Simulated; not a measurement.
# Na4O8B4, r2SCAN: a self-consistent calculation at fixed positions

Program: an electronic-structure code (development build), plane waves with its own PAW datasets. The cell is disordered. It was generated, and needn't be a real material.

## Input

Lengths are in Å, energies in eV and positions fractional. Keys for the starting density, mixing and convergence are left out.

```yaml
crystal:
  lattice:
    - [6.272228, -0.109319, 1.108357]
    - [-0.914124, 5.040636, 0.10405]
    - [-0.339402, -0.928494, 5.593687]
  atoms:
    - { symbol: Na, position: [0.146527, 0.695177, 0.088333] }
    - { symbol: Na, position: [0.658276, 0.538969, 0.078201] }
    - { symbol: Na, position: [0.308691, 0.511463, 0.575242] }
    - { symbol: Na, position: [0.542859, 0.051447, 0.363277] }
    - { symbol: O, position: [0.124255, 0.097144, 0.783554] }
    - { symbol: O, position: [0.925894, 0.849774, 0.663725] }
    - { symbol: O, position: [0.650329, 0.79157, 0.636706] }
    - { symbol: O, position: [0.173033, 0.894404, 0.493574] }
    - { symbol: O, position: [0.845184, 0.837425, 0.379155] }
    - { symbol: O, position: [0.907396, 0.179972, 0.975825] }
    - { symbol: O, position: [0.97415, 0.201638, 0.587609] }
    - { symbol: O, position: [0.357314, 0.974932, 0.807181] }
    - { symbol: B, position: [0.014088, 0.136088, 0.256939] }
    - { symbol: B, position: [0.627779, 0.022025, 0.916551] }
    - { symbol: B, position: [0.754074, 0.401017, 0.642079] }
    - { symbol: B, position: [0.286437, 0.262305, 0.066761] }
kpoints:
  mp_grid: { grid: [3, 4, 3], shift: [0.5, 0.5, 0.0] }
magnetization:
  spin_polarized: false
scf:
  occupations: { method: fermi_dirac, width: 0.0127 }
  lower_state_search: "off"
hamiltonian:
  pseudopotentials: { kind: paw }
  xc: r2scan
basis:
  ecutwfc: 500
```

## Result

- Free energy: -11094.4442 eV per cell, -693.4028 eV per atom (its zero depends on the PAW datasets)
- Energy extrapolated to zero smearing: -11094.4426 eV per cell
- Valence electrons: 96
- k-points at the start of the run: 18
- Spin: not polarised

Electrons near each atom are the smooth valence density's integral over a sphere (radii in Å: Na 1.40, O 0.95, B 1.15). The spheres may overlap, only waves up to 11 Å⁻¹ are summed, and the values aren't ionic charges.

| Atom | Electrons |
|---|---|
| Na 1 | 8.38 |
| Na 2 | 8.42 |
| Na 3 | 8.32 |
| Na 4 | 8.43 |
| O 5 | 5.48 |
| O 6 | 5.42 |
| O 7 | 5.52 |
| O 8 | 5.50 |
| O 9 | 5.53 |
| O 10 | 5.53 |
| O 11 | 5.58 |
| O 12 | 5.52 |
| B 13 | 2.47 |
| B 14 | 2.35 |
| B 15 | 2.16 |
| B 16 | 2.37 |

Long-wave Fourier components of the smooth valence density, as the integral over the cell of the density times exp(-iG·r), in electrons:

| h k l | d, Å | Re | Im |
|---|---|---|---|
| 1 0 0 | 6.228 | 7.86 | -1.27 |
| 0 0 1 | 5.608 | -8.05 | 8.24 |
| 0 1 0 | 5.000 | 16.0 | 7.18 |
| 1 0 1 | 4.375 | 5.68 | 5.72 |
| 1 -1 0 | 4.286 | 6.73 | 2.24 |
| 1 0 -1 | 3.987 | -5.03 | -3.24 |
| 0 1 -1 | 3.957 | -11.6 | -10.6 |
| 1 -1 1 | 3.702 | -11.7 | 0.54 |
| 1 1 0 | 3.601 | 6.14 | -1.48 |
| 0 1 1 | 3.542 | -6.30 | 1.05 |
| 1 -1 -1 | 3.170 | 0.80 | -15.5 |
| 2 0 0 | 3.114 | -3.03 | -7.42 |
| 1 1 -1 | 3.067 | -4.94 | -11.6 |
| 1 1 1 | 2.995 | 15.1 | -8.50 |

This state isn't known to be the ground state.
